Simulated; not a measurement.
# SbMn2Na3O6, PBE +U: a self-consistent calculation at fixed positions

Program: an electronic-structure code (development build), plane waves with its own PAW datasets. The cell is strained, with displaced atoms. It was generated, and needn't be a real material.

## Input

Lengths are in Å, energies in eV and positions fractional. Keys for the starting density, mixing and convergence are left out.

```yaml
crystal:
  lattice:
    - [2.836215, 4.868579, 0.05541]
    - [2.791887, -4.84292, -0.063477]
    - [1.912623, -0.059011, -5.590725]
  atoms:
    - { symbol: Sb, position: [0.997668, 0.963386, 0.012263] }
    - { symbol: Mn, position: [0.674556, 0.327989, 0.031145] }
    - { symbol: Mn, position: [0.336467, 0.683758, 0.984705] }
    - { symbol: Na, position: [0.500919, 0.48202, 0.512403] }
    - { symbol: Na, position: [0.84388, 0.137447, 0.506885] }
    - { symbol: Na, position: [0.153872, 0.818973, 0.526013] }
    - { symbol: O, position: [0.617499, 0.920241, 0.216369] }
    - { symbol: O, position: [0.045862, 0.32737, 0.792149] }
    - { symbol: O, position: [0.409374, 0.079558, 0.78217] }
    - { symbol: O, position: [0.931451, 0.613827, 0.206902] }
    - { symbol: O, position: [0.775509, 0.731032, 0.824609] }
    - { symbol: O, position: [0.218209, 0.214719, 0.221257] }
kpoints:
  mp_grid: { grid: [4, 4, 3], shift: [0.5, 0.5, 0.5] }
magnetization:
  spin_polarized: false
scf:
  occupations: { method: fermi_dirac, width: 0.0649 }
  lower_state_search: "off"
hamiltonian:
  pseudopotentials: { kind: paw }
  xc: pbe
  hubbard:
    projectors: all-electron-ortho-atomic
    sites: [{ species: Mn, l: d, u: 4.84, j: 0.63 }]
basis:
  ecutwfc: 420
```

## Result

- Free energy: -22138.7210 eV per cell, -1844.8934 eV per atom (its zero depends on the PAW datasets)
- Energy extrapolated to zero smearing: -22138.6894 eV per cell
- Valence electrons: 108
- k-points at the start of the run: 24
- Spin: not polarised

Electrons near each atom are the smooth valence density's integral over a sphere (radii in Å: Sb 1.40, Mn 1.40, Na 1.40, O 0.95). The spheres may overlap, only waves up to 11 Å⁻¹ are summed, and the values aren't ionic charges.

| Atom | Electrons |
|---|---|
| Sb 1 | 13.71 |
| Mn 2 | 14.18 |
| Mn 3 | 14.07 |
| Na 4 | 8.37 |
| Na 5 | 8.43 |
| Na 6 | 8.38 |
| O 7 | 5.60 |
| O 8 | 5.61 |
| O 9 | 5.60 |
| O 10 | 5.74 |
| O 11 | 5.72 |
| O 12 | 5.61 |

Eigenvalues of the Hubbard occupation matrices (for one spin):

- Mn 2 3d: 0.12 0.17 0.46 0.99 0.99
- Mn 3 3d: 0.09 0.12 0.63 0.98 0.99

Long-wave Fourier components of the smooth valence density, as its integral over the cell times exp(-iG·r), in electrons:

| h k l | d, Å | Re | Im |
|---|---|---|---|
| 0 0 1 | 5.587 | 23.3 | -0.44 |
| 1 -1 0 | 4.854 | 1.48 | -3.41 |
| 1 0 0 | 4.700 | 3.66 | 2.12 |
| 0 1 0 | 4.635 | 4.20 | 2.08 |
| 0 1 1 | 4.233 | -1.07 | 3.78 |
| 1 0 1 | 4.213 | 3.64 | 1.39 |
| 1 -1 -1 | 3.709 | -2.14 | -1.81 |
| 1 -1 1 | 3.621 | -4.50 | -3.00 |
| 1 0 -1 | 3.190 | -4.19 | 2.30 |
| 0 1 -1 | 3.141 | -0.23 | 3.66 |
| 0 0 2 | 2.793 | 24.0 | -4.92 |
| 2 -1 0 | 2.786 | 9.70 | 0.06 |
| 0 1 2 | 2.783 | -6.21 | 4.34 |
| 1 1 1 | 2.779 | 5.51 | -1.33 |

This state isn't known to be the ground state.
